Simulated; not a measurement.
# DyCu5, r2SCAN: a self-consistent calculation at fixed positions

Program: an electronic-structure code (development build), plane waves with its own PAW datasets. The cell is a known structure type with other elements put in, at an estimated volume. It was generated, and needn't be a real material.

## Input

Lengths are in Å, energies in eV and positions fractional. Keys for the starting density, mixing and convergence are left out.

```yaml
crystal:
  lattice:
    - [0.0, 3.418027, 3.418027]
    - [3.418027, 0.0, 3.418027]
    - [3.418027, 3.418027, 0.0]
  atoms:
    - { symbol: Dy, position: [0.0, 0.0, 0.0] }
    - { symbol: Cu, position: [0.625, 0.625, 0.625] }
    - { symbol: Cu, position: [0.125, 0.625, 0.625] }
    - { symbol: Cu, position: [0.625, 0.625, 0.125] }
    - { symbol: Cu, position: [0.625, 0.125, 0.625] }
    - { symbol: Cu, position: [0.25, 0.25, 0.25] }
kpoints:
  mp_grid: { grid: [5, 5, 5], shift: [0.0, 0.0, 0.0] }
magnetization:
  spin_polarized: false
scf:
  occupations: { method: fermi_dirac }
  lower_state_search: standard
hamiltonian:
  pseudopotentials: { kind: paw }
  xc: r2scan
basis:
  ecutwfc: 500
```

## Result

- Free energy: -43770.3142 eV per cell, -7295.0524 eV per atom (its zero depends on the PAW datasets)
- Energy extrapolated to zero smearing: -43770.1417 eV per cell
- Valence electrons: 115
- k-points at the start of the run: 63 (the crystal's symmetry wasn't imposed)
- Spin: not polarised

Electrons near each atom are the smooth valence density's integral over a sphere (radii in Å: Dy 1.40, Cu 1.40). The spheres may overlap, only waves up to 11 Å⁻¹ are summed, and the values aren't ionic charges.

| Atom | Electrons |
|---|---|
| Dy 1 | 18.06 |
| Cu 2 | 18.99 |
| Cu 3 | 18.99 |
| Cu 4 | 18.99 |
| Cu 5 | 18.99 |
| Cu 6 | 18.54 |

Long-wave Fourier components of the smooth valence density, as its integral over the cell times exp(-iG·r), in electrons:

| h k l | d, Å | Re | Im |
|---|---|---|---|
| 0 0 1 | 3.947 | -7.94 | 6.68 |
| 0 1 0 | 3.947 | -7.94 | 6.68 |
| 1 0 0 | 3.947 | -7.94 | 6.68 |
| 1 1 1 | 3.947 | -7.94 | -6.68 |
| 0 1 1 | 3.418 | -1.67 | 0.00 |
| 1 0 1 | 3.418 | -1.67 | 0.00 |
| 1 1 0 | 3.418 | -1.67 | 0.00 |
| 0 1 -1 | 2.417 | 23.5 | 0.00 |
| 1 0 -1 | 2.417 | 23.5 | 0.00 |
| 1 1 2 | 2.417 | 23.5 | 0.00 |
| 1 -1 0 | 2.417 | 23.5 | 0.00 |
| 1 2 1 | 2.417 | 23.5 | 0.00 |
| 2 1 1 | 2.417 | 23.5 | 0.00 |
| 0 1 2 | 2.061 | 25.4 | 28.1 |

This state isn't known to be the ground state.
